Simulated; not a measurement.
# Nd2Pd2P2, r2SCAN: a self-consistent calculation at fixed positions

Program: an electronic-structure code (development build), plane waves with its own PAW datasets. The cell is strained, with displaced atoms. It was generated, and needn't be a real material.

## Input

Lengths are in Å, energies in eV and positions fractional. Keys for the starting density, mixing and convergence are left out.

```yaml
crystal:
  lattice:
    - [2.074, 3.679924, -0.037123]
    - [-2.210746, 3.758874, -0.074067]
    - [0.067222, -0.116807, 7.699374]
  atoms:
    - { symbol: Nd, position: [0.978508, 0.991977, 0.495838] }
    - { symbol: Nd, position: [0.997652, 0.004108, 0.988621] }
    - { symbol: Pd, position: [0.667625, 0.589019, 0.745001] }
    - { symbol: Pd, position: [0.320115, 0.322885, 0.249314] }
    - { symbol: P, position: [0.315602, 0.320951, 0.744477] }
    - { symbol: P, position: [0.66299, 0.723772, 0.301676] }
kpoints:
  mp_grid: { grid: [5, 5, 3], shift: [0.5, 0.5, 0.5] }
magnetization:
  spin_polarized: false
scf:
  occupations: { method: fermi_dirac }
  lower_state_search: standard
hamiltonian:
  pseudopotentials: { kind: paw }
  xc: r2scan
basis:
  ecutwfc: 500
```

## Result

- Free energy: -30181.9684 eV per cell, -5030.3281 eV per atom (its zero depends on the PAW datasets)
- Energy extrapolated to zero smearing: -30181.6026 eV per cell
- Valence electrons: 74
- k-points at the start of the run: 38
- Spin: not polarised

Electrons near each atom are the smooth valence density's integral over a sphere (radii in Å: Nd 1.40, Pd 1.40, P 1.39). The spheres may overlap, only waves up to 11 Å⁻¹ are summed, and the values aren't ionic charges.

| Atom | Electrons |
|---|---|
| Nd 1 | 11.60 |
| Nd 2 | 11.47 |
| Pd 3 | 17.58 |
| Pd 4 | 17.50 |
| P 5 | 4.79 |
| P 6 | 4.80 |

Long-wave Fourier components of the smooth valence density, as the integral over the cell of the density times exp(-iG·r), in electrons:

| h k l | d, Å | Re | Im |
|---|---|---|---|
| 0 0 1 | 7.696 | -2.05 | 0.76 |
| 0 0 2 | 3.848 | -15.4 | 2.24 |
| 0 1 0 | 3.770 | -2.44 | -4.60 |
| 1 1 0 | 3.716 | 3.59 | -1.21 |
| 1 0 0 | 3.653 | 1.43 | 0.58 |
| 0 1 -1 | 3.426 | 14.4 | 3.98 |
| 1 1 -1 | 3.386 | -18.9 | -8.54 |
| 0 1 1 | 3.347 | -13.4 | -6.97 |
| 1 1 1 | 3.308 | 20.1 | 7.20 |
| 1 0 -1 | 3.301 | 19.0 | -1.51 |
| 1 0 1 | 3.300 | -17.8 | -2.16 |
| 0 1 -2 | 2.734 | 26.8 | 2.69 |
| 1 1 -2 | 2.714 | 20.1 | 2.40 |
| 0 1 2 | 2.654 | 24.5 | 5.77 |

This state isn't known to be the ground state. Spin polarisation was switched off, and a magnetic state may lie much lower.
